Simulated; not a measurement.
# Au2Zr2Se10Rb2, a composed functional: a self-consistent calculation at fixed positions

Program: an electronic-structure code (development build), plane waves with its own PAW datasets. The cell is a known structure type with other elements put in, then strained and with its atoms displaced. It was generated, and needn't be a real material.

## Input

Lengths are in Å, energies in eV and positions fractional. Keys for the starting density, mixing and convergence are left out.

```yaml
crystal:
  lattice:
    - [5.97832, 0.126575, 0.082329]
    - [0.147101, 7.482425, 0.083725]
    - [-1.713003, 0.062522, 9.343226]
  atoms:
    - { symbol: Au, position: [0.508109, 0.989975, 0.503488] }
    - { symbol: Au, position: [0.487761, 0.497852, 0.487234] }
    - { symbol: Zr, position: [0.102917, 0.25125, 0.622686] }
    - { symbol: Zr, position: [0.895223, 0.74606, 0.402227] }
    - { symbol: Se, position: [0.714485, 0.251844, 0.637693] }
    - { symbol: Se, position: [0.262194, 0.766333, 0.360374] }
    - { symbol: Se, position: [0.702518, 0.247082, 0.88633] }
    - { symbol: Se, position: [0.304239, 0.7573, 0.099707] }
    - { symbol: Se, position: [0.054014, 0.746505, 0.670774] }
    - { symbol: Se, position: [0.952899, 0.245742, 0.346411] }
    - { symbol: Se, position: [0.312194, 0.98997, 0.707026] }
    - { symbol: Se, position: [0.674889, 0.504605, 0.275812] }
    - { symbol: Se, position: [0.6725, 0.015172, 0.28283] }
    - { symbol: Se, position: [0.334083, 0.509078, 0.710968] }
    - { symbol: Rb, position: [0.256764, 0.243604, 0.053209] }
    - { symbol: Rb, position: [0.745152, 0.757787, 0.948824] }
kpoints:
  mp_grid: { grid: [3, 3, 2], shift: [0.5, 0.0, 0.5] }
magnetization:
  spin_polarized: false
scf:
  occupations: { method: fermi_dirac }
  lower_state_search: "off"
hamiltonian:
  pseudopotentials: { kind: paw }
  xc: { exchange: r2scan, correlation: pbesol }
total_charge: -1
basis:
  ecutwfc: 500
```

## Result

- Free energy: -96163.7294 eV per cell, -6010.2331 eV per atom (its zero depends on the PAW datasets)
- Energy extrapolated to zero smearing: -96163.5833 eV per cell
- Valence electrons: 241
- k-points at the start of the run: 9
- Spin: not polarised

Electrons near each atom are the smooth valence density's integral over a sphere (radii in Å: Au 1.40, Zr 1.40, Se 1.40, Rb 1.40). The spheres may overlap, only waves up to 11 Å⁻¹ are summed, and the values aren't ionic charges.

| Atom | Electrons |
|---|---|
| Au 1 | 18.08 |
| Au 2 | 18.08 |
| Zr 3 | 10.48 |
| Zr 4 | 10.43 |
| Se 5 | 15.48 |
| Se 6 | 15.47 |
| Se 7 | 15.06 |
| Se 8 | 15.02 |
| Se 9 | 15.25 |
| Se 10 | 15.15 |
| Se 11 | 15.47 |
| Se 12 | 15.29 |
| Se 13 | 15.29 |
| Se 14 | 15.35 |
| Rb 15 | 7.49 |
| Rb 16 | 7.50 |

Long-wave Fourier components of the smooth valence density, as its integral over the cell times exp(-iG·r), in electrons:

| h k l | d, Å | Re | Im |
|---|---|---|---|
| 0 0 1 | 9.364 | -62.3 | 1.44 |
| 0 1 0 | 7.476 | 2.68 | 1.64 |
| 0 1 1 | 5.904 | 20.2 | 0.17 |
| 1 0 0 | 5.891 | -30.2 | -1.29 |
| 0 1 -1 | 5.783 | -20.7 | 0.51 |
| 1 0 -1 | 5.411 | -13.3 | -0.66 |
| 1 1 0 | 4.729 | 40.7 | -0.55 |
| 0 0 2 | 4.682 | -15.2 | -0.58 |
| 1 0 1 | 4.648 | 27.4 | 2.60 |
| 1 -1 0 | 4.531 | -38.4 | -0.93 |
| 1 1 -1 | 4.443 | 15.5 | -2.96 |
| 1 -1 -1 | 4.326 | -13.4 | 0.79 |
| 1 1 1 | 4.030 | -25.1 | -0.12 |
| 0 1 2 | 4.007 | 2.85 | 1.19 |

This state isn't known to be the ground state.
